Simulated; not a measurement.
# PbKS2Tl8, BLYP: a self-consistent calculation at fixed positions

Program: an electronic-structure code (development build), plane waves with its own PAW datasets. The cell is a known structure type with other elements put in, at an estimated volume. It was generated, and needn't be a real material.

## Input

Lengths are in Å, energies in eV and positions fractional. Keys for the starting density, mixing and convergence are left out.

```yaml
crystal:
  lattice:
    - [5.326754, 3.373829, 0.0]
    - [5.326754, -3.373829, 0.0]
    - [0.871692, 0.0, -10.230819]
  atoms:
    - { symbol: Pb, position: [0.0, 0.0, 0.0] }
    - { symbol: K, position: [0.0, 0.0, 0.5] }
    - { symbol: S, position: [0.37, 0.37, 0.798] }
    - { symbol: S, position: [0.63, 0.63, 0.202] }
    - { symbol: Tl, position: [0.2369, 0.2369, 0.9372] }
    - { symbol: Tl, position: [0.7631, 0.7631, 0.0628] }
    - { symbol: Tl, position: [0.3124, 0.3124, 0.63] }
    - { symbol: Tl, position: [0.6876, 0.6876, 0.37] }
    - { symbol: Tl, position: [0.7071, 0.2411, 0.819] }
    - { symbol: Tl, position: [0.7589, 0.2929, 0.181] }
    - { symbol: Tl, position: [0.2929, 0.7589, 0.181] }
    - { symbol: Tl, position: [0.2411, 0.7071, 0.819] }
kpoints:
  mp_grid: { grid: [3, 3, 2], shift: [0.0, 0.0, 0.0] }
magnetization:
  spin_polarized: false
scf:
  occupations: { method: fermi_dirac, width: 0.0305 }
  lower_state_search: "off"
hamiltonian:
  pseudopotentials: { kind: paw }
  xc: blyp
basis:
  ecutwfc: 420
```

## Result

- Free energy: -107021.4210 eV per cell, -8918.4517 eV per atom (its zero depends on the PAW datasets)
- Energy extrapolated to zero smearing: -107021.4032 eV per cell
- Valence electrons: 139
- k-points at the start of the run: 8
- Spin: not polarised

Electrons near each atom are the smooth valence density's integral over a sphere (radii in Å: Pb 1.40, K 1.40, S 1.32, Tl 1.40). The spheres may overlap, only waves up to 11 Å⁻¹ are summed, and the values aren't ionic charges.

| Atom | Electrons |
|---|---|
| Pb 1 | 12.69 |
| K 2 | 7.82 |
| S 3 | 8.25 |
| S 4 | 8.25 |
| Tl 5 | 12.07 |
| Tl 6 | 12.07 |
| Tl 7 | 11.98 |
| Tl 8 | 11.98 |
| Tl 9 | 12.03 |
| Tl 10 | 12.03 |
| Tl 11 | 12.03 |
| Tl 12 | 12.03 |

Long-wave Fourier components of the smooth valence density, as its integral over the cell times exp(-iG·r), in electrons:

| h k l | d, Å | Re | Im |
|---|---|---|---|
| 0 0 1 | 10.231 | 34.3 | 0.00 |
| 0 1 0 | 5.694 | 1.51 | 0.00 |
| 1 0 0 | 5.694 | 1.51 | 0.00 |
| 1 1 0 | 5.308 | 21.8 | 0.00 |
| 0 0 2 | 5.115 | -2.61 | 0.00 |
| 0 1 1 | 5.075 | 35.4 | 0.00 |
| 1 0 1 | 5.075 | 35.4 | 0.00 |
| 1 1 1 | 4.884 | -17.5 | 0.00 |
| 0 1 -1 | 4.882 | -20.5 | 0.00 |
| 1 0 -1 | 4.882 | -20.5 | 0.00 |
| 1 1 -1 | 4.556 | 38.3 | 0.00 |
| 0 1 2 | 3.895 | 22.9 | 0.00 |
| 1 0 2 | 3.895 | 22.9 | 0.00 |
| 1 1 2 | 3.850 | -15.4 | 0.00 |

This state isn't known to be the ground state.
